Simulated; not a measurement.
# Rb4Cu2Cl8, PBE: a self-consistent calculation at fixed positions

Program: an electronic-structure code (development build), plane waves with its own PAW datasets. The cell is a slab in vacuum. It was generated, and needn't be a real material.

## Input

Lengths are in Å, energies in eV and positions fractional. Keys for the starting density, mixing and convergence are left out.

```yaml
crystal:
  lattice:
    - [10.940556, 0.0, 0.0]
    - [2.146717, 6.692896, 0.0]
    - [0.0, 0.0, 21.48740477]
  atoms:
    - { symbol: Rb, position: [0.67778, 0.662639, 0.41387433] }
    - { symbol: Rb, position: [0.179336, 0.906239, 0.42385791] }
    - { symbol: Rb, position: [0.993873, 0.474551, 0.53289449] }
    - { symbol: Rb, position: [0.469704, 0.250254, 0.53121012] }
    - { symbol: Cu, position: [0.830738, 0.093506, 0.47571253] }
    - { symbol: Cu, position: [0.644998, 0.672431, 0.59471082] }
    - { symbol: Cl, position: [0.711149, 0.35237, 0.53117184] }
    - { symbol: Cl, position: [0.947872, 0.282134, 0.40528918] }
    - { symbol: Cl, position: [0.922347, 0.819612, 0.42117041] }
    - { symbol: Cl, position: [0.715498, 0.862777, 0.54229057] }
    - { symbol: Cl, position: [0.017653, 0.971356, 0.54070854] }
    - { symbol: Cl, position: [0.432486, 0.790964, 0.51743514] }
    - { symbol: Cl, position: [0.64264, 0.17176, 0.40535871] }
    - { symbol: Cl, position: [0.217851, 0.416976, 0.42408135] }
kpoints:
  mp_grid: { grid: [2, 3, 1], shift: [0.0, 0.5, 0.0] }
magnetization:
  spin_polarized: false
scf:
  occupations: { method: fermi_dirac }
hamiltonian:
  pseudopotentials: { kind: paw }
  xc: pbe
basis:
  ecutwfc: 420
```

## Result

- Free energy: -34970.8245 eV per cell, -2497.9160 eV per atom (its zero depends on the PAW datasets)
- Energy extrapolated to zero smearing: -34970.6882 eV per cell
- Valence electrons: 130
- k-points at the start of the run: 4
- Spin: not polarised

Electrons near each atom are the smooth valence density's integral over a sphere (radii in Å: Rb 1.40, Cu 1.40, Cl 1.28). The spheres may overlap, only waves up to 11 Å⁻¹ are summed, and the values aren't ionic charges.

| Atom | Electrons |
|---|---|
| Rb 1 | 7.45 |
| Rb 2 | 7.48 |
| Rb 3 | 7.46 |
| Rb 4 | 7.46 |
| Cu 5 | 18.50 |
| Cu 6 | 18.33 |
| Cl 7 | 6.27 |
| Cl 8 | 6.15 |
| Cl 9 | 6.21 |
| Cl 10 | 6.32 |
| Cl 11 | 6.19 |
| Cl 12 | 6.16 |
| Cl 13 | 6.15 |
| Cl 14 | 6.12 |

Long-wave Fourier components of the smooth valence density, as its integral over the cell times exp(-iG·r), in electrons:

| h k l | d, Å | Re | Im |
|---|---|---|---|
| 0 0 1 | 21.487 | -118 | -6.11 |
| 0 0 2 | 10.744 | 85.4 | 9.01 |
| 1 0 0 | 10.418 | 4.79 | 42.8 |
| 1 0 1 | 9.374 | -10.2 | -49.9 |
| 1 0 -1 | 9.374 | -0.27 | -26.8 |
| 1 0 2 | 7.479 | 14.6 | 46.3 |
| 1 0 -2 | 7.479 | -2.06 | 7.35 |
| 0 0 3 | 7.162 | -44.3 | -7.37 |
| 0 1 0 | 6.693 | 8.51 | 5.44 |
| 1 1 0 | 6.626 | 8.54 | -6.91 |
| 0 1 1 | 6.390 | -19.5 | -9.88 |
| 0 1 -1 | 6.390 | 0.77 | 3.34 |
| 1 1 1 | 6.332 | 0.05 | -2.98 |
| 1 1 -1 | 6.332 | -18.9 | 11.6 |

This state isn't known to be the ground state.
